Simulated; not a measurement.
# SmSi2Ru2, r2SCAN: a self-consistent calculation at fixed positions

Program: an electronic-structure code (development build), plane waves with its own PAW datasets. The cell is strained, with displaced atoms. It was generated, and needn't be a real material.

## Input

Lengths are in Å, energies in eV and positions fractional. Keys for the starting density, mixing and convergence are left out.

```yaml
crystal:
  lattice:
    - [-0.094622, 4.208124, -0.026969]
    - [4.171895, -0.094622, 0.049842]
    - [1.980919, 2.087982, -4.922264]
  atoms:
    - { symbol: Sm, position: [0.000577, 0.012279, 0.003972] }
    - { symbol: Si, position: [0.355672, 0.413901, 0.239617] }
    - { symbol: Si, position: [0.614005, 0.599042, 0.711932] }
    - { symbol: Ru, position: [0.722977, 0.227288, 0.502769] }
    - { symbol: Ru, position: [0.221835, 0.772387, 0.490235] }
kpoints:
  mp_grid: { grid: [5, 5, 4], shift: [0.0, 0.0, 0.0] }
magnetization:
  spin_polarized: false
scf:
  occupations: { method: fermi_dirac }
  lower_state_search: standard
hamiltonian:
  pseudopotentials: { kind: paw }
  xc: r2scan
basis:
  ecutwfc: 500
```

## Result

- Free energy: -21316.7210 eV per cell, -4263.3442 eV per atom (its zero depends on the PAW datasets)
- Energy extrapolated to zero smearing: -21316.6202 eV per cell
- Valence electrons: 56
- k-points at the start of the run: 51
- Spin: not polarised

Electrons near each atom are the smooth valence density's integral over a sphere (radii in Å: Sm 1.40, Si 1.40, Ru 1.40). The spheres may overlap, only waves up to 11 Å⁻¹ are summed, and the values aren't ionic charges.

| Atom | Electrons |
|---|---|
| Sm 1 | 13.68 |
| Si 2 | 3.74 |
| Si 3 | 4.04 |
| Ru 4 | 15.46 |
| Ru 5 | 15.44 |

Long-wave Fourier components of the smooth valence density, as its integral over the cell times exp(-iG·r), in electrons:

| h k l | d, Å | Re | Im |
|---|---|---|---|
| 0 0 1 | 4.932 | -14.5 | -0.95 |
| 1 0 1 | 3.885 | 7.27 | -1.15 |
| 0 1 0 | 3.872 | 10.8 | -0.70 |
| 1 0 0 | 3.851 | 8.18 | -0.28 |
| 0 1 1 | 3.808 | 6.45 | -1.34 |
| 1 -1 0 | 3.029 | -8.23 | -2.41 |
| 1 1 1 | 2.896 | -8.18 | -4.14 |
| 0 1 -1 | 2.611 | 5.26 | -0.48 |
| 1 -1 1 | 2.611 | 23.8 | 3.62 |
| 1 0 2 | 2.605 | 9.77 | 0.32 |
| 1 0 -1 | 2.575 | 8.91 | 0.19 |
| 0 1 2 | 2.553 | 9.26 | -0.59 |
| 1 -1 -1 | 2.552 | 22.9 | 3.14 |
| 1 1 0 | 2.506 | 22.7 | 2.16 |

This state isn't known to be the ground state.
